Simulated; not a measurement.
# Al12N11, r2SCAN: a self-consistent calculation at fixed positions

Program: an electronic-structure code (development build), plane waves with its own PAW datasets. The cell is a crystal's, with a point defect. It was generated, and needn't be a real material.

## Input

Lengths are in Å, energies in eV and positions fractional. Keys for the starting density, mixing and convergence are left out.

```yaml
crystal:
  lattice:
    - [0.0, 4.41013489, 4.41013489]
    - [4.41013489, 0.0, 4.41013489]
    - [6.61520233, 6.61520233, 0.0]
  atoms:
    - { symbol: Al, position: [0.0, 0.0, 0.0] }
    - { symbol: Al, position: [0.0, 0.0, 0.333333333] }
    - { symbol: Al, position: [0.0, 0.0, 0.666666667] }
    - { symbol: Al, position: [0.0, 0.5, 0.0] }
    - { symbol: Al, position: [0.0, 0.5, 0.333333333] }
    - { symbol: Al, position: [0.995746714, 0.501417762, 0.667611841], spin: 0.25 }
    - { symbol: Al, position: [0.5, 0.0, 0.0] }
    - { symbol: Al, position: [0.5, 0.0, 0.333333333] }
    - { symbol: Al, position: [0.501417762, 0.995746714, 0.667611841], spin: 0.25 }
    - { symbol: Al, position: [0.501417762, 0.501417762, 0.997164476], spin: 0.25 }
    - { symbol: Al, position: [0.5, 0.5, 0.333333333] }
    - { symbol: Al, position: [0.501417762, 0.501417762, 0.667611841], spin: 0.25 }
    - { symbol: "N", position: [0.125, 0.125, 0.083333333] }
    - { symbol: "N", position: [0.125, 0.125, 0.416666667] }
    - { symbol: "N", position: [0.125, 0.125, 0.75] }
    - { symbol: "N", position: [0.125, 0.625, 0.083333333] }
    - { symbol: "N", position: [0.125, 0.625, 0.416666667] }
    - { symbol: "N", position: [0.125, 0.625, 0.75] }
    - { symbol: "N", position: [0.625, 0.125, 0.083333333] }
    - { symbol: "N", position: [0.625, 0.125, 0.416666667] }
    - { symbol: "N", position: [0.625, 0.125, 0.75] }
    - { symbol: "N", position: [0.625, 0.625, 0.083333333] }
    - { symbol: "N", position: [0.625, 0.625, 0.416666667] }
kpoints:
  mp_grid: { grid: [4, 4, 3], shift: [0.0, 0.0, 0.0] }
magnetization:
  spin_polarized: true
scf:
  occupations: { method: fermi_dirac }
hamiltonian:
  pseudopotentials: { kind: paw }
  xc: r2scan
basis:
  ecutwfc: 500
```

## Result

- Free energy: -10750.0840 eV per cell, -467.3950 eV per atom (its zero depends on the PAW datasets)
- Energy extrapolated to zero smearing: -10750.0390 eV per cell
- Valence electrons: 91
- k-points at the start of the run: 17
- Spin: collinear, with every site's spin moment under 0.01 μB

Electrons near each atom are the smooth valence density's integral over a sphere (radii in Å: Al 1.40, N 1.02). The spheres may overlap, only waves up to 11 Å⁻¹ are summed, and the values aren't ionic charges.

| Atom | Electrons |
|---|---|
| Al 1 | 3.30 |
| Al 2 | 3.31 |
| Al 3 | 3.30 |
| Al 4 | 3.30 |
| Al 5 | 3.30 |
| Al 6 | 2.90 |
| Al 7 | 3.30 |
| Al 8 | 3.30 |
| Al 9 | 2.90 |
| Al 10 | 2.87 |
| Al 11 | 3.29 |
| Al 12 | 2.90 |
| N 13 | 5.18 |
| N 14 | 5.18 |
| N 15 | 5.15 |
| N 16 | 5.17 |
| N 17 | 5.17 |
| N 18 | 5.15 |
| N 19 | 5.17 |
| N 20 | 5.17 |
| N 21 | 5.15 |
| N 22 | 5.17 |
| N 23 | 5.17 |

Long-wave Fourier components of the smooth valence density, as its integral over the cell times exp(-iG·r), in electrons:

| h k l | d, Å | Re | Im |
|---|---|---|---|
| 0 0 1 | 7.639 | 0.04 | -4.67 |
| 1 1 1 | 5.401 | -4.45 | 0.04 |
| 0 1 0 | 5.092 | 3.17 | -3.08 |
| 1 0 0 | 5.092 | 3.17 | -3.08 |
| 0 1 1 | 5.092 | 3.05 | 3.07 |
| 1 0 1 | 5.092 | 3.05 | 3.07 |
| 1 1 0 | 4.410 | 0.00 | 4.13 |
| 1 1 2 | 4.410 | -0.06 | -4.23 |
| 0 0 2 | 3.819 | 4.00 | 0.08 |
| 0 1 -1 | 3.705 | -2.76 | -2.79 |
| 1 0 -1 | 3.705 | -2.76 | -2.79 |
| 0 1 2 | 3.705 | -2.73 | 2.72 |
| 1 0 2 | 3.705 | -2.73 | 2.72 |
| 1 -1 0 | 3.118 | -3.62 | 0.00 |

This state isn't known to be the ground state.
